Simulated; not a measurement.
# F6FeNb, r2SCAN with spin-orbit coupling: a self-consistent calculation at fixed positions

Program: an electronic-structure code (development build), plane waves with its own PAW datasets. The cell matches entry 1000244 of the Crystallography Open Database, at 1.000 times its volume per atom.

## Input

Lengths are in Å, energies in eV and positions fractional. Keys for the starting density, mixing and convergence are left out.

```yaml
crystal:
  lattice:
    - [2.69738, 4.671995, 0.0]
    - [-2.69738, 4.671995, 0.0]
    - [0.0, -3.114663, 4.71572]
  atoms:
    - { symbol: F, position: [0.3557, 0.1713, 0.2649] }
    - { symbol: F, position: [0.7379, 0.3557, 0.2649] }
    - { symbol: F, position: [0.1713, 0.7379, 0.2649] }
    - { symbol: F, position: [0.6443, 0.8287, 0.7351] }
    - { symbol: F, position: [0.2621, 0.6443, 0.7351] }
    - { symbol: F, position: [0.8287, 0.2621, 0.7351] }
    - { symbol: Fe, position: [0.0, 0.0, 0.0], spin: 4, spin_axis: [-0.07688, 0.64676, 0.75881] }
    - { symbol: Nb, position: [0.5, 0.5, 0.5], spin: 1, spin_axis: [-0.07688, 0.64676, 0.75881] }
kpoints:
  mp_grid: { grid: [4, 4, 4], shift: [0.0, 0.0, 0.0] }
magnetization:
  noncollinear: true
  spin_orbit: true
scf:
  occupations: { method: fermi_dirac }
hamiltonian:
  pseudopotentials: { kind: paw_fr }
  xc: r2scan
total_charge: 2
basis:
  ecutwfc: 500
```

## Result

- Free energy: -13916.7866 eV per cell, -1739.5983 eV per atom (its zero depends on the PAW datasets)
- Energy extrapolated to zero smearing: -13916.7866 eV per cell
- Valence electrons: 69
- k-points at the start of the run: 36
- Spin: spinor wavefunctions
- Total spin moment of the cell: about (-0.4, 3.2, 3.8) μB

Electrons near each atom are the smooth valence density's integral over a sphere (radii in Å: F 0.96, Fe 1.40, Nb 1.40). The spheres may overlap, only waves up to 11 Å⁻¹ are summed, and the values aren't ionic charges. The spin moments are the program's own, under a smooth weight round each atom that overlaps its neighbours', so an atom can show some of a neighbour's spin and they needn't add up to the total.

| Atom | Electrons | Spin moment (x, y, z), μB |
|---|---|---|
| F 1 | 6.72 | -0.01, 0.11, 0.12 |
| F 2 | 6.72 | -0.01, 0.11, 0.12 |
| F 3 | 6.72 | -0.01, 0.11, 0.12 |
| F 4 | 6.72 | -0.01, 0.11, 0.12 |
| F 5 | 6.72 | -0.01, 0.11, 0.12 |
| F 6 | 6.72 | -0.01, 0.11, 0.12 |
| Fe 7 | 14.44 | -0.33, 2.78, 3.26 |
| Nb 8 | 11.89 | 0.00, 0.02, 0.03 |

Long-wave Fourier components of the smooth valence density, as its integral over the cell times exp(-iG·r), in electrons:

| h k l | d, Å | Re | Im |
|---|---|---|---|
| 0 0 1 | 4.716 | 0.38 | 0.00 |
| 0 1 0 | 4.436 | 1.29 | 0.00 |
| 1 0 0 | 4.436 | 1.29 | 0.00 |
| 1 1 -1 | 4.436 | 1.29 | 0.00 |
| 0 1 -1 | 3.898 | 28.5 | 0.00 |
| 1 0 -1 | 3.898 | 28.5 | 0.00 |
| 1 1 0 | 3.898 | 28.5 | 0.00 |
| 0 1 1 | 2.820 | 9.77 | 0.00 |
| 1 0 1 | 2.820 | 9.77 | 0.00 |
| 1 1 -2 | 2.820 | 9.77 | 0.00 |
| 1 -1 0 | 2.697 | 3.30 | 0.00 |
| 1 2 -1 | 2.697 | 3.30 | 0.00 |
| 2 1 -1 | 2.697 | 3.30 | 0.00 |
| 0 1 -2 | 2.420 | 5.48 | 0.00 |

This state isn't known to be the ground state.
